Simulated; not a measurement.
# CuAuCa3, PBE: a self-consistent calculation at fixed positions

Program: an electronic-structure code (development build), plane waves with its own PAW datasets. The cell is a known structure type with other elements put in, at an estimated volume. It was generated, and needn't be a real material.

## Input

Lengths are in Å, energies in eV and positions fractional. Keys for the starting density, mixing and convergence are left out.

```yaml
crystal:
  lattice:
    - [4.880602, 0.0, 0.0]
    - [0.0, 4.880602, 0.0]
    - [0.0, 0.0, 4.880602]
  atoms:
    - { symbol: Cu, position: [0.5, 0.5, 0.5] }
    - { symbol: Au, position: [0.0, 0.0, 0.0] }
    - { symbol: Ca, position: [0.0, 0.5, 0.5] }
    - { symbol: Ca, position: [0.5, 0.0, 0.5] }
    - { symbol: Ca, position: [0.5, 0.5, 0.0] }
kpoints:
  mp_grid: { grid: [4, 4, 4], shift: [0.0, 0.0, 0.0] }
magnetization:
  spin_polarized: false
scf:
  occupations: { method: fermi_dirac }
  lower_state_search: "off"
hamiltonian:
  pseudopotentials: { kind: paw }
  xc: pbe
basis:
  ecutwfc: 420
```

## Result

- Free energy: -25224.0099 eV per cell, -5044.8020 eV per atom (its zero depends on the PAW datasets)
- Energy extrapolated to zero smearing: -25223.9740 eV per cell
- Valence electrons: 68
- k-points at the start of the run: 10
- Spin: not polarised

Electrons near each atom are the smooth valence density's integral over a sphere (radii in Å: Cu 1.40, Au 1.40, Ca 1.40). The spheres may overlap, only waves up to 11 Å⁻¹ are summed, and the values aren't ionic charges.

| Atom | Electrons |
|---|---|
| Cu 1 | 19.03 |
| Au 2 | 17.71 |
| Ca 3 | 8.73 |
| Ca 4 | 8.73 |
| Ca 5 | 8.73 |

Long-wave Fourier components of the smooth valence density, as its integral over the cell times exp(-iG·r), in electrons:

| h k l | d, Å | Re | Im |
|---|---|---|---|
| 0 0 1 | 4.881 | -9.02 | 0.00 |
| 0 1 0 | 4.881 | -9.02 | 0.00 |
| 1 0 0 | 4.881 | -9.02 | 0.00 |
| 0 1 1 | 3.451 | 22.4 | 0.00 |
| 0 1 -1 | 3.451 | 22.4 | 0.00 |
| 1 0 1 | 3.451 | 22.4 | 0.00 |
| 1 0 -1 | 3.451 | 22.4 | 0.00 |
| 1 1 0 | 3.451 | 22.4 | 0.00 |
| 1 -1 0 | 3.451 | 22.4 | 0.00 |
| 1 1 1 | 2.818 | 12.8 | 0.00 |
| 1 1 -1 | 2.818 | 12.8 | 0.00 |
| 1 -1 1 | 2.818 | 12.8 | 0.00 |
| 1 -1 -1 | 2.818 | 12.8 | 0.00 |
| 0 0 2 | 2.440 | 36.2 | 0.00 |

This state isn't known to be the ground state.
